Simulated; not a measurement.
# O2Er2SeS, PBE +U: a self-consistent calculation at fixed positions

Program: an electronic-structure code (development build), plane waves with its own PAW datasets. The cell is a crystal's, with a point defect. It was generated, and needn't be a real material.

## Input

Lengths are in Å, energies in eV and positions fractional. Keys for the starting density, mixing and convergence are left out.

```yaml
crystal:
  lattice:
    - [4.151856, 0.018689, -0.014811]
    - [-2.059743, 3.603865, 0.017582]
    - [-0.026338, 0.020896, 7.492667]
  atoms:
    - { symbol: O, position: [0.303337, 0.652305, 0.636814] }
    - { symbol: O, position: [0.7105, 0.372555, 0.353414] }
    - { symbol: Er, position: [0.304193, 0.646904, 0.284879], spin: 3, spin_axis: [-0.00352, 0.00279, 0.99999] }
    - { symbol: Er, position: [0.563655, 0.26745, 0.716987], spin: -3, spin_axis: [-0.00352, 0.00279, 0.99999] }
    - { symbol: Se, position: [0.057207, 0.021904, 0.003554] }
    - { symbol: S, position: [0.6144, 0.271811, 0.070615] }
kpoints:
  mp_grid: { grid: [5, 5, 3], shift: [0.0, 0.0, 0.0] }
magnetization:
  noncollinear: true
  spin_orbit: false
scf:
  occupations: { method: fermi_dirac }
hamiltonian:
  pseudopotentials: { kind: paw }
  xc: pbe
  hubbard:
    projectors: all-electron-ortho-atomic
    sites: [{ species: Er, l: f, u_eff: 6.17 }]
total_charge: 1
basis:
  ecutwfc: 420
```

## Result

- Free energy: -31694.6373 eV per cell, -5282.4396 eV per atom (its zero depends on the PAW datasets)
- Energy extrapolated to zero smearing: -31694.5983 eV per cell
- Valence electrons: 77
- k-points at the start of the run: 75
- Spin: spinor wavefunctions
- Total spin moment of the cell: about (0.0, 0.0, 0.0) μB

Electrons near each atom are the smooth valence density's integral over a sphere (radii in Å: O 0.95, Er 1.40, Se 1.40, S 1.32). The spheres may overlap, only waves up to 11 Å⁻¹ are summed, and the values aren't ionic charges. The spin moments are the program's own, under a smooth weight round each atom that overlaps its neighbours', so an atom can show some of a neighbour's spin and they needn't add up to the total.

| Atom | Electrons | Spin moment (x, y, z), μB |
|---|---|---|
| O 1 | 5.53 | 0.00, 0.00, -0.02 |
| O 2 | 5.57 | 0.00, 0.00, 0.05 |
| Er 3 | 19.66 | -0.01, 0.01, 2.89 |
| Er 4 | 19.62 | 0.01, -0.01, -2.90 |
| Se 5 | 15.28 | 0.00, 0.00, 0.00 |
| S 6 | 5.66 | 0.00, 0.00, 0.01 |

Eigenvalues of the Hubbard occupation matrices (spin and orbital together):

- Er 3 4f: 0.01 0.02 0.03 1.00 1.00 1.00 1.00 1.00 1.00 1.00 1.00 1.00 1.00 1.00
- Er 4 4f: 0.01 0.01 0.03 1.00 1.00 1.00 1.00 1.00 1.00 1.00 1.00 1.00 1.00 1.00

Long-wave Fourier components of the smooth valence density, as its integral over the cell times exp(-iG·r), in electrons:

| h k l | d, Å | Re | Im |
|---|---|---|---|
| 0 0 1 | 7.492 | 3.75 | -2.70 |
| 0 0 2 | 3.746 | -17.1 | -3.03 |
| 1 0 0 | 3.614 | -14.2 | -10.7 |
| 0 1 0 | 3.613 | -6.29 | -7.57 |
| 1 -1 0 | 3.586 | -9.02 | -7.57 |
| 0 1 1 | 3.262 | 36.6 | 3.42 |
| 1 0 -1 | 3.259 | 26.0 | 7.95 |
| 1 0 1 | 3.251 | 2.61 | -8.53 |
| 0 1 -1 | 3.247 | -2.36 | -11.9 |
| 1 -1 -1 | 3.246 | -3.45 | -8.79 |
| 1 -1 1 | 3.223 | 34.6 | -0.43 |
| 0 1 2 | 2.608 | 14.1 | -3.41 |
| 1 0 -2 | 2.605 | 23.2 | -0.70 |
| 1 -1 -2 | 2.602 | 24.0 | -0.38 |

This state isn't known to be the ground state. An open f shell has many self-consistent states, and a run often ends in a higher one.
